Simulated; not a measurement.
# Co2Nb2Sn2, HSE06: a self-consistent calculation at fixed positions

Program: an electronic-structure code (development build), plane waves with its own PAW datasets. The cell is strained, with displaced atoms. It was generated, and needn't be a real material.

## Input

Lengths are in Å, energies in eV and positions fractional. Keys for the starting density, mixing and convergence are left out.

```yaml
crystal:
  lattice:
    - [-2.972886, 0.037536, 2.945274]
    - [2.939796, 0.077316, 2.912184]
    - [0.039779, 5.832165, 0.114852]
  atoms:
    - { symbol: Co, position: [0.059003, 0.007518, 0.50969] }
    - { symbol: Co, position: [0.561314, 0.518846, 0.003814] }
    - { symbol: Nb, position: [0.071006, 0.020353, 0.038568] }
    - { symbol: Nb, position: [0.539847, 0.511944, 0.497517] }
    - { symbol: Sn, position: [0.003028, 0.526377, 0.231074] }
    - { symbol: Sn, position: [0.502162, 0.967644, 0.795281] }
kpoints:
  mp_grid: { grid: [3, 3, 2], shift: [0, 0, 0] }
magnetization:
  spin_polarized: false
scf:
  occupations: { method: fermi_dirac }
hamiltonian:
  pseudopotentials: { kind: paw }
  xc: hse06
basis:
  ecutwfc: 420
```

## Result

The hybrid ran on the mesh above. Its free energy and density were then corrected to a 4×4×3 mesh, by adding the change that a PBE run showed between the two meshes.

- Free energy: -31404.1044 eV per cell, -5234.0174 eV per atom (its zero depends on the PAW datasets)
- Valence electrons: 88
- k-points at the start of the run: 10
- Spin: not polarised

Electrons near each atom are the smooth valence density's integral over a sphere (radii in Å: Co 1.39, Nb 1.40, Sn 1.40). The spheres may overlap, only waves up to 11 Å⁻¹ are summed, and the values aren't ionic charges.

| Atom | Electrons |
|---|---|
| Co 1 | 16.78 |
| Co 2 | 17.30 |
| Nb 3 | 11.87 |
| Nb 4 | 11.28 |
| Sn 5 | 13.30 |
| Sn 6 | 13.17 |

Long-wave Fourier components of the smooth valence density, as the integral over the cell of the density times exp(-iG·r), in electrons:

| h k l | d, Å | Re | Im |
|---|---|---|---|
| 0 0 1 | 5.828 | 4.54 | -2.57 |
| 1 0 0 | 4.184 | -0.49 | -1.56 |
| 0 1 0 | 4.136 | 0.00 | 4.35 |
| 0 1 1 | 3.434 | -10.8 | 18.2 |
| 1 0 1 | 3.429 | -12.9 | -13.4 |
| 1 0 -1 | 3.370 | -11.8 | 22.8 |
| 0 1 -1 | 3.315 | -10.1 | -15.0 |
| 1 -1 0 | 2.956 | 20.9 | -10.1 |
| 1 1 0 | 2.927 | 18.3 | -16.9 |
| 0 0 2 | 2.914 | 22.6 | -2.54 |
| 1 1 1 | 2.658 | -1.93 | -3.09 |
| 1 -1 -1 | 2.651 | -0.04 | 0.88 |
| 1 -1 1 | 2.622 | -5.72 | -0.54 |
| 1 1 -1 | 2.575 | -5.87 | -1.69 |

This state isn't known to be the ground state. Spin polarisation was switched off, and a magnetic state may lie much lower.
